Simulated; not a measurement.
# Ru2PrGe2, PBE: a self-consistent calculation at fixed positions

Program: an electronic-structure code (development build), plane waves with its own PAW datasets. The cell is strained, with displaced atoms. It was generated, and needn't be a real material.

## Input

Lengths are in Å, energies in eV and positions fractional. Keys for the starting density, mixing and convergence are left out.

```yaml
crystal:
  lattice:
    - [0.00436, 4.244051, -0.01292]
    - [4.252839, 0.00436, 0.008382]
    - [2.118746, 2.139392, -4.99728]
  atoms:
    - { symbol: Ru, position: [0.763055, 0.234493, 0.498725] }
    - { symbol: Ru, position: [0.222867, 0.708249, 0.520815] }
    - { symbol: Pr, position: [0.016668, 0.000807, 0.987251] }
    - { symbol: Ge, position: [0.381783, 0.360446, 0.270659] }
    - { symbol: Ge, position: [0.647309, 0.649375, 0.738724] }
kpoints:
  mp_grid: { grid: [5, 5, 4], shift: [0.5, 0.5, 0.0] }
magnetization:
  spin_polarized: false
scf:
  occupations: { method: fermi_dirac }
  lower_state_search: "off"
hamiltonian:
  pseudopotentials: { kind: paw }
  xc: pbe
basis:
  ecutwfc: 420
```

## Result

- Free energy: -27284.1760 eV per cell, -5456.8352 eV per atom (its zero depends on the PAW datasets)
- Energy extrapolated to zero smearing: -27283.9645 eV per cell
- Valence electrons: 73
- k-points at the start of the run: 51
- Spin: not polarised

Electrons near each atom are the smooth valence density's integral over a sphere (radii in Å: Ru 1.40, Pr 1.40, Ge 1.40). The spheres may overlap, only waves up to 11 Å⁻¹ are summed, and the values aren't ionic charges.

| Atom | Electrons |
|---|---|
| Ru 1 | 15.41 |
| Ru 2 | 15.43 |
| Pr 3 | 10.37 |
| Ge 4 | 13.51 |
| Ge 5 | 13.65 |

Long-wave Fourier components of the smooth valence density, as its integral over the cell times exp(-iG·r), in electrons:

| h k l | d, Å | Re | Im |
|---|---|---|---|
| 0 0 1 | 4.995 | -19.6 | 2.45 |
| 0 1 0 | 3.919 | -7.85 | 0.03 |
| 1 0 1 | 3.915 | -8.37 | 1.62 |
| 0 1 1 | 3.907 | -7.99 | 1.57 |
| 1 0 0 | 3.898 | -4.17 | 0.68 |
| 1 1 1 | 3.007 | 5.70 | -6.27 |
| 1 -1 0 | 3.001 | 5.61 | 0.92 |
| 1 0 2 | 2.628 | 18.5 | -1.89 |
| 0 1 -1 | 2.627 | 22.0 | 0.21 |
| 0 1 2 | 2.617 | 18.8 | -0.46 |
| 1 0 -1 | 2.612 | 15.4 | -2.06 |
| 1 -1 1 | 2.580 | 17.5 | -3.06 |
| 1 1 2 | 2.578 | 20.2 | 2.02 |
| 1 1 0 | 2.575 | 17.0 | 3.53 |

This state isn't known to be the ground state.
